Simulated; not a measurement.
# Mg2O6NaCo, PBE +U: a self-consistent calculation at fixed positions

Program: an electronic-structure code (development build), plane waves with its own PAW datasets. The cell is a known structure type with other elements put in, at an estimated volume. It was generated, and needn't be a real material.

## Input

Lengths are in Å, energies in eV and positions fractional. Keys for the starting density, mixing and convergence are left out.

```yaml
crystal:
  lattice:
    - [0.0, 3.72221391, 3.72221391]
    - [3.72221391, 0.0, 3.72221391]
    - [3.72221391, 3.72221391, 0.0]
  atoms:
    - { symbol: Mg, position: [0.25, 0.25, 0.25] }
    - { symbol: Mg, position: [0.75, 0.75, 0.75] }
    - { symbol: O, position: [0.7744, 0.2256, 0.2256] }
    - { symbol: O, position: [0.2256, 0.7744, 0.2256] }
    - { symbol: O, position: [0.2256, 0.7744, 0.7744] }
    - { symbol: O, position: [0.7744, 0.2256, 0.7744] }
    - { symbol: O, position: [0.2256, 0.2256, 0.7744] }
    - { symbol: O, position: [0.7744, 0.7744, 0.2256] }
    - { symbol: Na, position: [0.5, 0.5, 0.5] }
    - { symbol: Co, position: [0.0, 0.0, 0.0] }
kpoints:
  mp_grid: { grid: [4, 4, 4], shift: [0.0, 0.0, 0.0] }
magnetization:
  spin_polarized: false
scf:
  occupations: { method: fermi_dirac }
hamiltonian:
  pseudopotentials: { kind: paw }
  xc: pbe
  hubbard:
    projectors: all-electron-ortho-atomic
    sites: [{ species: Co, l: d, u_eff: 1.22 }]
basis:
  ecutwfc: 420
```

## Result

- Free energy: -13856.2537 eV per cell, -1385.6254 eV per atom (its zero depends on the PAW datasets)
- Energy extrapolated to zero smearing: -13856.0547 eV per cell
- Valence electrons: 82
- k-points at the start of the run: 8
- Spin: not polarised

Electrons near each atom are the smooth valence density's integral over a sphere (radii in Å: Mg 1.40, O 0.95, Na 1.40, Co 1.39). The spheres may overlap, only waves up to 11 Å⁻¹ are summed, and the values aren't ionic charges.

| Atom | Electrons |
|---|---|
| Mg 1 | 8.56 |
| Mg 2 | 8.56 |
| O 3 | 5.68 |
| O 4 | 5.68 |
| O 5 | 5.68 |
| O 6 | 5.68 |
| O 7 | 5.68 |
| O 8 | 5.68 |
| Na 9 | 9.55 |
| Co 10 | 21.35 |

Eigenvalues of the Hubbard occupation matrices (for one spin):

- Co 10 3d: 0.55 0.55 0.81 0.81 0.81

Long-wave Fourier components of the smooth valence density, as its integral over the cell times exp(-iG·r), in electrons:

| h k l | d, Å | Re | Im |
|---|---|---|---|
| 0 0 1 | 4.298 | 11.3 | 0.00 |
| 0 1 0 | 4.298 | 11.3 | 0.00 |
| 1 0 0 | 4.298 | 11.3 | 0.00 |
| 1 1 1 | 4.298 | 11.3 | 0.00 |
| 0 1 1 | 3.722 | 16.1 | 0.00 |
| 1 0 1 | 3.722 | 16.1 | 0.00 |
| 1 1 0 | 3.722 | 16.1 | 0.00 |
| 0 1 -1 | 2.632 | 23.6 | 0.00 |
| 1 0 -1 | 2.632 | 23.6 | 0.00 |
| 1 1 2 | 2.632 | 23.6 | 0.00 |
| 1 2 1 | 2.632 | 23.6 | 0.00 |
| 1 -1 0 | 2.632 | 23.6 | 0.00 |
| 2 1 1 | 2.632 | 23.6 | 0.00 |
| 0 1 2 | 2.245 | 3.66 | 0.00 |

This state isn't known to be the ground state.
